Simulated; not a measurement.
# F12Sb2Ba, PBE: a self-consistent calculation at fixed positions

Program: an electronic-structure code (development build), plane waves with its own PAW datasets. The cell is a slab in vacuum. It was generated, and needn't be a real material.

## Input

Lengths are in Å, energies in eV and positions fractional. Keys for the starting density, mixing and convergence are left out.

```yaml
crystal:
  lattice:
    - [5.060531, 0.0, 0.0]
    - [-2.174439, 8.057798, 0.0]
    - [0.0, 0.0, 14.468059]
  atoms:
    - { symbol: F, position: [0.594838, 0.505665, 0.012637] }
    - { symbol: Sb, position: [0.056933, 0.278532, 0.182157] }
    - { symbol: Sb, position: [0.851283, 0.833231, 0.093978] }
    - { symbol: F, position: [0.305484, 0.604977, 0.259362] }
    - { symbol: F, position: [0.321654, 0.414977, 0.151619] }
    - { symbol: F, position: [0.139472, 0.980529, 0.068067] }
    - { symbol: F, position: [0.043027, 0.702857, 0.110585] }
    - { symbol: F, position: [0.576074, 0.698655, 0.121862] }
    - { symbol: F, position: [0.75973, 0.134541, 0.209683] }
    - { symbol: F, position: [0.997834, 0.223827, 0.073288] }
    - { symbol: F, position: [0.668091, 0.969236, 0.079826] }
    - { symbol: F, position: [0.235327, 0.139497, 0.196728] }
    - { symbol: F, position: [0.898534, 0.893342, 0.203361] }
    - { symbol: Ba, position: [0.381243, 0.867553, 0.208834] }
    - { symbol: F, position: [0.864047, 0.409287, 0.16941] }
kpoints:
  mp_grid: { grid: [4, 3, 1], shift: [0.5, 0.0, 0.0] }
magnetization:
  spin_polarized: false
scf:
  occupations: { method: fermi_dirac }
  lower_state_search: "off"
hamiltonian:
  pseudopotentials: { kind: paw }
  xc: pbe
basis:
  ecutwfc: 420
```

## Result

- Free energy: -28598.5280 eV per cell, -1906.5685 eV per atom (its zero depends on the PAW datasets)
- Energy extrapolated to zero smearing: -28598.5141 eV per cell
- Valence electrons: 124
- k-points at the start of the run: 6
- Spin: not polarised

Electrons near each atom are the smooth valence density's integral over a sphere (radii in Å: F 0.96, Sb 1.40, Ba 1.40). The spheres may overlap, only waves up to 11 Å⁻¹ are summed, and the values aren't ionic charges.

| Atom | Electrons |
|---|---|
| F 1 | 6.55 |
| Sb 2 | 18.12 |
| Sb 3 | 18.13 |
| F 4 | 6.70 |
| F 5 | 7.04 |
| F 6 | 6.93 |
| F 7 | 6.98 |
| F 8 | 7.07 |
| F 9 | 6.94 |
| F 10 | 7.00 |
| F 11 | 6.99 |
| F 12 | 6.98 |
| F 13 | 7.03 |
| Ba 14 | 7.69 |
| F 15 | 6.94 |

Long-wave Fourier components of the smooth valence density, as the integral over the cell of the density times exp(-iG·r), in electrons:

| h k l | d, Å | Re | Im |
|---|---|---|---|
| 0 0 1 | 14.468 | 69.5 | -87.8 |
| 0 1 0 | 8.058 | 9.96 | 4.01 |
| 0 0 2 | 7.234 | -19.5 | -79.0 |
| 0 1 1 | 7.040 | 6.19 | -2.78 |
| 0 1 -1 | 7.040 | 7.48 | 13.2 |
| 0 1 2 | 5.383 | 1.67 | -1.04 |
| 0 1 -2 | 5.383 | -2.58 | 20.4 |
| 1 0 0 | 4.886 | 20.5 | 3.32 |
| 0 0 3 | 4.823 | -41.5 | -16.9 |
| 1 -1 0 | 4.764 | 20.4 | 21.7 |
| 1 0 1 | 4.629 | 9.61 | -6.83 |
| 1 0 -1 | 4.629 | 16.4 | 26.2 |
| 1 -1 1 | 4.525 | 40.1 | -2.12 |
| 1 -1 -1 | 4.525 | -1.35 | 14.1 |

This state isn't known to be the ground state.
